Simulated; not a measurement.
# Mn4H4Y4, r2SCAN: a self-consistent calculation at fixed positions

Program: an electronic-structure code (development build), plane waves with its own PAW datasets. The cell is a known structure type with other elements put in, then strained and with its atoms displaced. It was generated, and needn't be a real material.

## Input

Lengths are in Å, energies in eV and positions fractional. Keys for the starting density, mixing and convergence are left out.

```yaml
crystal:
  lattice:
    - [6.505769, -0.102835, 0.01367]
    - [-0.059967, 3.75038, 0.007323]
    - [0.015857, 0.014568, 7.426616]
  atoms:
    - { symbol: Mn, position: [0.132329, 0.260324, 0.050787] }
    - { symbol: Mn, position: [0.335247, 0.789785, 0.566552] }
    - { symbol: Mn, position: [0.657855, 0.267567, 0.440586] }
    - { symbol: Mn, position: [0.896988, 0.700029, 0.937986] }
    - { symbol: H, position: [0.270399, 0.279356, 0.365506] }
    - { symbol: H, position: [0.232802, 0.742608, 0.87793] }
    - { symbol: H, position: [0.749583, 0.260324, 0.140189] }
    - { symbol: H, position: [0.732448, 0.758261, 0.612313] }
    - { symbol: "Y", position: [0.041023, 0.225615, 0.679121] }
    - { symbol: "Y", position: [0.48694, 0.72189, 0.186958] }
    - { symbol: "Y", position: [0.509465, 0.292676, 0.815859] }
    - { symbol: "Y", position: [0.981224, 0.714542, 0.310846] }
kpoints:
  mp_grid: { grid: [3, 5, 3], shift: [0.5, 0.0, 0.5] }
magnetization:
  spin_polarized: false
scf:
  occupations: { method: fermi_dirac }
  lower_state_search: "off"
hamiltonian:
  pseudopotentials: { kind: paw }
  xc: r2scan
basis:
  ecutwfc: 500
```

## Result

- Free energy: -31109.1625 eV per cell, -2592.4302 eV per atom (its zero depends on the PAW datasets)
- Energy extrapolated to zero smearing: -31108.9036 eV per cell
- Valence electrons: 108
- k-points at the start of the run: 23
- Spin: not polarised

Electrons near each atom are the smooth valence density's integral over a sphere (radii in Å: Mn 1.40, H 0.66, Y 1.40). The spheres may overlap, only waves up to 11 Å⁻¹ are summed, and the values aren't ionic charges.

| Atom | Electrons |
|---|---|
| Mn 1 | 14.49 |
| Mn 2 | 14.42 |
| Mn 3 | 14.34 |
| Mn 4 | 14.43 |
| H 5 | 0.55 |
| H 6 | 0.55 |
| H 7 | 0.55 |
| H 8 | 0.54 |
| Y 9 | 9.09 |
| Y 10 | 8.97 |
| Y 11 | 8.98 |
| Y 12 | 9.04 |

Long-wave Fourier components of the smooth valence density, as its integral over the cell times exp(-iG·r), in electrons:

| h k l | d, Å | Re | Im |
|---|---|---|---|
| 0 0 1 | 7.426 | 0.16 | 1.04 |
| 1 0 0 | 6.503 | 5.32 | -3.65 |
| 1 0 1 | 4.903 | 22.4 | -0.61 |
| 1 0 -1 | 4.882 | 13.8 | -2.29 |
| 0 1 0 | 3.749 | -6.44 | -0.85 |
| 0 0 2 | 3.713 | 16.3 | 0.09 |
| 0 1 1 | 3.352 | -2.90 | 2.17 |
| 0 1 -1 | 3.341 | -9.52 | -2.28 |
| 1 -1 0 | 3.293 | -4.35 | -6.70 |
| 2 0 0 | 3.252 | 11.6 | -2.13 |
| 1 0 2 | 3.231 | -17.8 | 0.54 |
| 1 0 -2 | 3.219 | 26.4 | -2.17 |
| 1 1 0 | 3.204 | 0.77 | -3.52 |
| 1 -1 -1 | 3.012 | 22.2 | 0.35 |

This state isn't known to be the ground state.
